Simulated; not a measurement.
# Fe3Mn3As3, PBE +U: a self-consistent calculation at fixed positions

Program: an electronic-structure code (development build), plane waves with its own PAW datasets. The cell is a crystal's, with a point defect. It was generated, and needn't be a real material.

## Input

Lengths are in Å, energies in eV and positions fractional. Keys for the starting density, mixing and convergence are left out.

```yaml
crystal:
  lattice:
    - [6.317509, -0.039829, -0.047731]
    - [-3.193247, 5.397444, 0.023943]
    - [-0.027009, 5.1e-05, 3.515692]
  atoms:
    - { symbol: Fe, position: [0.268863, 0.002869, 0.017088] }
    - { symbol: Fe, position: [0.746441, 0.747302, 0.991671] }
    - { symbol: Fe, position: [0.993487, 0.248942, 0.996689] }
    - { symbol: Mn, position: [0.3243, 0.660061, 0.003826] }
    - { symbol: As, position: [0.668446, 0.324308, 0.008758] }
    - { symbol: As, position: [0.008166, 0.005985, 0.504797] }
    - { symbol: As, position: [0.591402, 0.001521, 0.504261] }
    - { symbol: Mn, position: [0.403879, 0.414291, 0.501683] }
    - { symbol: Mn, position: [0.999926, 0.591347, 0.497575] }
kpoints:
  mp_grid: { grid: [4, 4, 5], shift: [0.5, 0.0, 0.5] }
magnetization:
  spin_polarized: false
scf:
  occupations: { method: fermi_dirac }
  lower_state_search: "off"
hamiltonian:
  pseudopotentials: { kind: paw }
  xc: pbe
  hubbard:
    projectors: all-electron-ortho-atomic
    sites:
      - { species: Fe, l: d, u_eff: 5.0 }
      - { species: Mn, l: d, u_eff: 4.5 }
basis:
  ecutwfc: 420
```

## Result

- Free energy: -39674.0905 eV per cell, -4408.2323 eV per atom (its zero depends on the PAW datasets)
- Energy extrapolated to zero smearing: -39673.9994 eV per cell
- Valence electrons: 138
- k-points at the start of the run: 40
- Spin: not polarised

Electrons near each atom are the smooth valence density's integral over a sphere (radii in Å: Fe 1.40, Mn 1.40, As 1.40). The spheres may overlap, only waves up to 11 Å⁻¹ are summed, and the values aren't ionic charges.

| Atom | Electrons |
|---|---|
| Fe 1 | 16.11 |
| Fe 2 | 15.98 |
| Fe 3 | 16.17 |
| Mn 4 | 14.86 |
| As 5 | 14.59 |
| As 6 | 14.72 |
| As 7 | 14.24 |
| Mn 8 | 14.46 |
| Mn 9 | 14.48 |

Eigenvalues of the Hubbard occupation matrices (for one spin):

- Fe 1 3d: 0.28 0.63 0.85 0.88 0.92
- Fe 2 3d: 0.20 0.74 0.78 0.88 0.93
- Fe 3 3d: 0.38 0.60 0.82 0.87 0.91
- Mn 4 3d: 0.20 0.28 0.80 0.83 0.87
- Mn 8 3d: 0.11 0.18 0.83 0.87 0.93
- Mn 9 3d: 0.12 0.20 0.82 0.86 0.93

Long-wave Fourier components of the smooth valence density, as its integral over the cell times exp(-iG·r), in electrons:

| h k l | d, Å | Re | Im |
|---|---|---|---|
| 1 -1 0 | 5.477 | 2.46 | 1.19 |
| 1 0 0 | 5.417 | 4.41 | -0.98 |
| 0 1 0 | 5.377 | 4.67 | -0.93 |
| 0 0 1 | 3.515 | 15.1 | -0.74 |
| 2 -1 0 | 3.158 | 5.50 | 3.69 |
| 1 -2 0 | 3.135 | 4.39 | -5.19 |
| 1 1 0 | 3.101 | 5.24 | -2.09 |
| 1 -1 -1 | 2.976 | -2.23 | -0.95 |
| 1 0 -1 | 2.967 | -1.54 | 0.45 |
| 0 1 -1 | 2.942 | -0.55 | 0.04 |
| 0 1 1 | 2.942 | -1.59 | -0.43 |
| 1 -1 1 | 2.941 | -6.07 | 2.00 |
| 1 0 1 | 2.931 | -4.81 | 1.59 |
| 2 -2 0 | 2.739 | 8.29 | 3.02 |

A later search on this cell and these settings reached a state 11 meV per atom lower, so the state above isn't the ground state.
